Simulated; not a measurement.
# Si3Mg3La3, PBEsol: a self-consistent calculation at fixed positions

Program: an electronic-structure code (development build), plane waves with its own PAW datasets. The cell is a known structure type with other elements put in, then strained and with its atoms displaced. It was generated, and needn't be a real material.

## Input

Lengths are in Å, energies in eV and positions fractional. Keys for the starting density, mixing and convergence are left out.

```yaml
crystal:
  lattice:
    - [3.685492, 6.333996, -0.014663]
    - [-3.672152, 6.326295, 0.043833]
    - [-0.03544, 0.010203, 4.445621]
  atoms:
    - { symbol: Si, position: [0.663106, 0.653517, 0.482506] }
    - { symbol: Si, position: [0.348855, 0.317662, 0.533227] }
    - { symbol: Mg, position: [0.758512, 0.246958, 0.491355] }
    - { symbol: Mg, position: [0.248891, 0.991448, 0.49437] }
    - { symbol: Mg, position: [0.001524, 0.749375, 0.497688] }
    - { symbol: Si, position: [0.997141, 0.003105, 0.995344] }
    - { symbol: La, position: [0.421535, 0.581612, 0.016961] }
    - { symbol: La, position: [0.578669, 0.995982, 0.003802] }
    - { symbol: La, position: [0.993605, 0.447557, 0.995501] }
kpoints:
  mp_grid: { grid: [3, 3, 4], shift: [0.0, 0.0, 0.0] }
magnetization:
  spin_polarized: false
scf:
  occupations: { method: tetrahedron }
  lower_state_search: "off"
hamiltonian:
  pseudopotentials: { kind: paw }
  xc: pbesol
basis:
  ecutwfc: 420
```

## Result

- Free energy: -26088.6127 eV per cell, -2898.7347 eV per atom (its zero depends on the PAW datasets)
- Valence electrons: 75
- k-points at the start of the run: 19
- Spin: not polarised

Electrons near each atom are the smooth valence density's integral over a sphere (radii in Å: Si 1.40, Mg 1.40, La 1.40). The spheres may overlap, only waves up to 11 Å⁻¹ are summed, and the values aren't ionic charges.

| Atom | Electrons |
|---|---|
| Si 1 | 3.34 |
| Si 2 | 3.27 |
| Mg 3 | 9.05 |
| Mg 4 | 9.02 |
| Mg 5 | 9.03 |
| Si 6 | 3.19 |
| La 7 | 8.30 |
| La 8 | 8.29 |
| La 9 | 8.28 |

Long-wave Fourier components of the smooth valence density, as its integral over the cell times exp(-iG·r), in electrons:

| h k l | d, Å | Re | Im |
|---|---|---|---|
| 1 0 0 | 6.367 | 2.67 | 0.44 |
| 0 1 0 | 6.355 | 2.17 | 1.79 |
| 1 1 0 | 6.330 | 2.85 | 0.16 |
| 0 0 1 | 4.445 | -7.19 | -1.25 |
| 1 -1 0 | 3.679 | -9.77 | -6.40 |
| 0 1 1 | 3.670 | -8.16 | 0.66 |
| 1 0 -1 | 3.664 | -9.03 | -0.32 |
| 2 1 0 | 3.664 | -8.16 | 5.83 |
| 1 2 0 | 3.657 | -6.94 | -6.23 |
| 1 1 1 | 3.646 | -9.92 | -0.34 |
| 1 1 -1 | 3.630 | -8.73 | 1.82 |
| 1 0 1 | 3.625 | -8.19 | 0.83 |
| 0 1 -1 | 3.615 | -9.24 | 0.72 |
| 2 0 0 | 3.183 | 2.17 | 1.00 |

This state isn't known to be the ground state.
